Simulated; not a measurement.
# Ag2S5Ta2, PBE: a self-consistent calculation at fixed positions

Program: an electronic-structure code (development build), plane waves with its own PAW datasets. The cell is a crystal's, with a point defect. It was generated, and needn't be a real material.

## Input

Lengths are in Å, energies in eV and positions fractional. Keys for the starting density, mixing and convergence are left out.

```yaml
crystal:
  lattice:
    - [3.284085, 0.029569, 0.120839]
    - [1.580457, -7.119177, 0.18371]
    - [-0.277391, 0.135886, -7.85039]
  atoms:
    - { symbol: Ag, position: [0.999854, 0.988279, 0.75493] }
    - { symbol: Ag, position: [0.016352, 0.984605, 0.244905] }
    - { symbol: S, position: [0.877631, 0.214685, 0.014714] }
    - { symbol: S, position: [0.719553, 0.655683, 0.841479] }
    - { symbol: S, position: [0.327268, 0.339173, 0.329875] }
    - { symbol: Ta, position: [0.256528, 0.476737, 0.011381] }
    - { symbol: Ta, position: [0.752305, 0.501799, 0.507171] }
    - { symbol: S, position: [0.666224, 0.653511, 0.192322] }
    - { symbol: S, position: [0.336538, 0.341381, 0.702961] }
kpoints:
  mp_grid: { grid: [6, 3, 3], shift: [0.5, 0.0, 0.5] }
magnetization:
  spin_polarized: false
scf:
  occupations: { method: fermi_dirac }
  lower_state_search: "off"
hamiltonian:
  pseudopotentials: { kind: paw }
  xc: pbe
basis:
  ecutwfc: 420
```

## Result

- Free energy: -39558.8874 eV per cell, -4395.4319 eV per atom (its zero depends on the PAW datasets)
- Energy extrapolated to zero smearing: -39558.8302 eV per cell
- Valence electrons: 94
- k-points at the start of the run: 27
- Spin: not polarised

Electrons near each atom are the smooth valence density's integral over a sphere (radii in Å: Ag 1.40, S 1.32, Ta 1.40). The spheres may overlap, only waves up to 11 Å⁻¹ are summed, and the values aren't ionic charges.

| Atom | Electrons |
|---|---|
| Ag 1 | 17.84 |
| Ag 2 | 17.88 |
| S 3 | 5.48 |
| S 4 | 5.44 |
| S 5 | 5.49 |
| Ta 6 | 11.38 |
| Ta 7 | 11.11 |
| S 8 | 5.46 |
| S 9 | 5.41 |

Long-wave Fourier components of the smooth valence density, as its integral over the cell times exp(-iG·r), in electrons:

| h k l | d, Å | Re | Im |
|---|---|---|---|
| 0 0 1 | 7.831 | 7.08 | -0.86 |
| 0 1 0 | 7.130 | 2.21 | -3.80 |
| 0 1 -1 | 5.368 | 1.29 | 0.22 |
| 0 1 1 | 5.181 | 2.21 | 0.73 |
| 0 0 2 | 3.916 | -18.4 | -0.68 |
| 0 2 0 | 3.565 | 34.7 | 5.25 |
| 0 1 -2 | 3.485 | -36.8 | -6.52 |
| 0 1 2 | 3.382 | -37.3 | -5.05 |
| 0 2 -1 | 3.289 | -2.35 | -3.79 |
| 1 0 0 | 3.208 | 23.4 | 0.91 |
| 0 2 1 | 3.202 | -2.05 | -3.25 |
| 1 1 0 | 3.180 | 21.8 | -0.18 |
| 1 0 -1 | 3.036 | 4.41 | -7.74 |
| 1 1 -1 | 3.031 | 3.38 | 8.57 |

This state isn't known to be the ground state.
